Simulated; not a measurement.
# Ho3SnS, PBE: a self-consistent calculation at fixed positions

Program: an electronic-structure code (development build), plane waves with its own PAW datasets. The cell is a known structure type with other elements put in, then strained and with its atoms displaced. It was generated, and needn't be a real material.

## Input

Lengths are in Å, energies in eV and positions fractional. Keys for the starting density, mixing and convergence are left out.

```yaml
crystal:
  lattice:
    - [5.129524, 0.024557, 0.01164]
    - [0.024557, 5.018602, 0.139303]
    - [0.01164, 0.139303, 4.971733]
  atoms:
    - { symbol: Ho, position: [0.504754, 0.015552, 0.985354], spin: 4.0 }
    - { symbol: Ho, position: [0.993047, 0.496247, 0.998816], spin: 4.0 }
    - { symbol: Ho, position: [0.999029, 0.008316, 0.494998], spin: 4.0 }
    - { symbol: Sn, position: [0.488229, 0.498699, 0.507307], spin: 0.0 }
    - { symbol: S, position: [0.002946, 0.00316, 0.010125], spin: 0.0 }
kpoints:
  mp_grid: { grid: [4, 4, 4], shift: [0.5, 0.5, 0.5] }
magnetization:
  spin_polarized: true
scf:
  occupations: { method: fermi_dirac, width: 0.0284 }
hamiltonian:
  pseudopotentials: { kind: paw }
  xc: pbe
basis:
  ecutwfc: 420
```

## Result

- Free energy: -40888.9112 eV per cell, -8177.7822 eV per atom (its zero depends on the PAW datasets)
- Energy extrapolated to zero smearing: -40888.8998 eV per cell
- Valence electrons: 83
- k-points at the start of the run: 32
- Spin: collinear
- Total spin moment of the cell: about 10.3 μB

Electrons near each atom are the smooth valence density's integral over a sphere (radii in Å: Ho 1.40, Sn 1.40, S 1.32). The spheres may overlap, only waves up to 11 Å⁻¹ are summed, and the values aren't ionic charges. The spin moments are the program's own, from other spheres that don't overlap.

| Atom | Electrons | Spin moment, μB |
|---|---|---|
| Ho 1 | 19.01 | 3.43 |
| Ho 2 | 19.05 | 3.43 |
| Ho 3 | 19.08 | 3.43 |
| Sn 4 | 12.21 | -0.03 |
| S 5 | 5.91 | -0.01 |

Long-wave Fourier components of the smooth valence density, as its integral over the cell times exp(-iG·r), in electrons:

| h k l | d, Å | Re | Im |
|---|---|---|---|
| 1 0 0 | 5.129 | 10.8 | 0.47 |
| 0 1 0 | 5.013 | 10.6 | -3.22 |
| 0 0 1 | 4.966 | 10.6 | 1.42 |
| 0 1 1 | 3.630 | -2.18 | -0.91 |
| 1 1 0 | 3.602 | -2.06 | 0.85 |
| 1 0 1 | 3.575 | -2.19 | -0.76 |
| 1 -1 0 | 3.568 | -2.20 | 0.19 |
| 1 0 -1 | 3.560 | -2.17 | 4.04 |
| 0 1 -1 | 3.433 | -2.55 | -1.15 |
| 1 1 1 | 2.977 | -45.8 | -0.90 |
| 1 -1 -1 | 2.949 | -45.5 | -0.91 |
| 1 1 -1 | 2.858 | -44.1 | 2.16 |
| 1 -1 1 | 2.849 | -44.2 | -3.91 |
| 2 0 0 | 2.565 | 44.9 | 1.45 |

This state isn't known to be the ground state. An open f shell has many self-consistent states, and a run often ends in a higher one.
